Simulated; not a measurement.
# SnHgV2Se4, PBE: a self-consistent calculation at fixed positions

Program: an electronic-structure code (development build), plane waves with its own PAW datasets. The cell is a known structure type with other elements put in, then strained and with its atoms displaced. It was generated, and needn't be a real material.

## Input

Lengths are in Å, energies in eV and positions fractional. Keys for the starting density, mixing and convergence are left out.

```yaml
crystal:
  lattice:
    - [-3.58989, 3.688979, 3.068386]
    - [3.648884, -3.704007, 3.154319]
    - [3.609, 3.723117, -3.085832]
  atoms:
    - { symbol: Sn, position: [0.50447, 0.504614, 0.004688] }
    - { symbol: Hg, position: [0.000999, 0.00639, 0.001547] }
    - { symbol: V, position: [0.503085, 0.000213, 0.497995] }
    - { symbol: V, position: [0.005101, 0.495961, 0.504039] }
    - { symbol: Se, position: [0.564152, 0.563297, 0.651251] }
    - { symbol: Se, position: [0.430261, 0.086473, 0.002022] }
    - { symbol: Se, position: [0.915445, 0.919278, 0.359873] }
    - { symbol: Se, position: [0.086279, 0.429846, 0.992512] }
kpoints:
  mp_grid: { grid: [4, 4, 4], shift: [0.0, 0.5, 0.5] }
magnetization:
  spin_polarized: false
scf:
  occupations: { method: fermi_dirac }
  lower_state_search: "off"
hamiltonian:
  pseudopotentials: { kind: paw }
  xc: pbe
basis:
  ecutwfc: 420
```

## Result

- Free energy: -47531.5947 eV per cell, -5941.4493 eV per atom (its zero depends on the PAW datasets)
- Energy extrapolated to zero smearing: -47531.3500 eV per cell
- Valence electrons: 124
- k-points at the start of the run: 32
- Spin: not polarised

Electrons near each atom are the smooth valence density's integral over a sphere (radii in Å: Sn 1.40, Hg 1.40, V 1.40, Se 1.40). The spheres may overlap, only waves up to 11 Å⁻¹ are summed, and the values aren't ionic charges.

| Atom | Electrons |
|---|---|
| Sn 1 | 12.85 |
| Hg 2 | 19.05 |
| V 3 | 11.65 |
| V 4 | 11.65 |
| Se 5 | 15.24 |
| Se 6 | 15.27 |
| Se 7 | 15.21 |
| Se 8 | 15.31 |

Long-wave Fourier components of the smooth valence density, as its integral over the cell times exp(-iG·r), in electrons:

| h k l | d, Å | Re | Im |
|---|---|---|---|
| 0 0 1 | 5.199 | 17.0 | 0.71 |
| 1 -1 0 | 5.172 | 18.5 | 1.68 |
| 0 1 -1 | 4.777 | 3.51 | 0.20 |
| 0 1 0 | 4.768 | 4.14 | -1.58 |
| 1 0 0 | 4.754 | 3.99 | -0.49 |
| 1 0 -1 | 4.680 | 3.33 | -1.96 |
| 1 -1 1 | 3.706 | 14.1 | -0.63 |
| 1 -1 -1 | 3.628 | 14.5 | -0.13 |
| 1 1 -1 | 3.111 | -6.09 | -1.56 |
| 1 -2 1 | 2.926 | 4.96 | -29.4 |
| 1 0 1 | 2.926 | 4.60 | -29.9 |
| 0 1 -2 | 2.915 | 6.14 | -31.1 |
| 0 1 1 | 2.909 | 4.31 | -31.8 |
| 1 -2 0 | 2.905 | 4.86 | -30.1 |

This state isn't known to be the ground state.
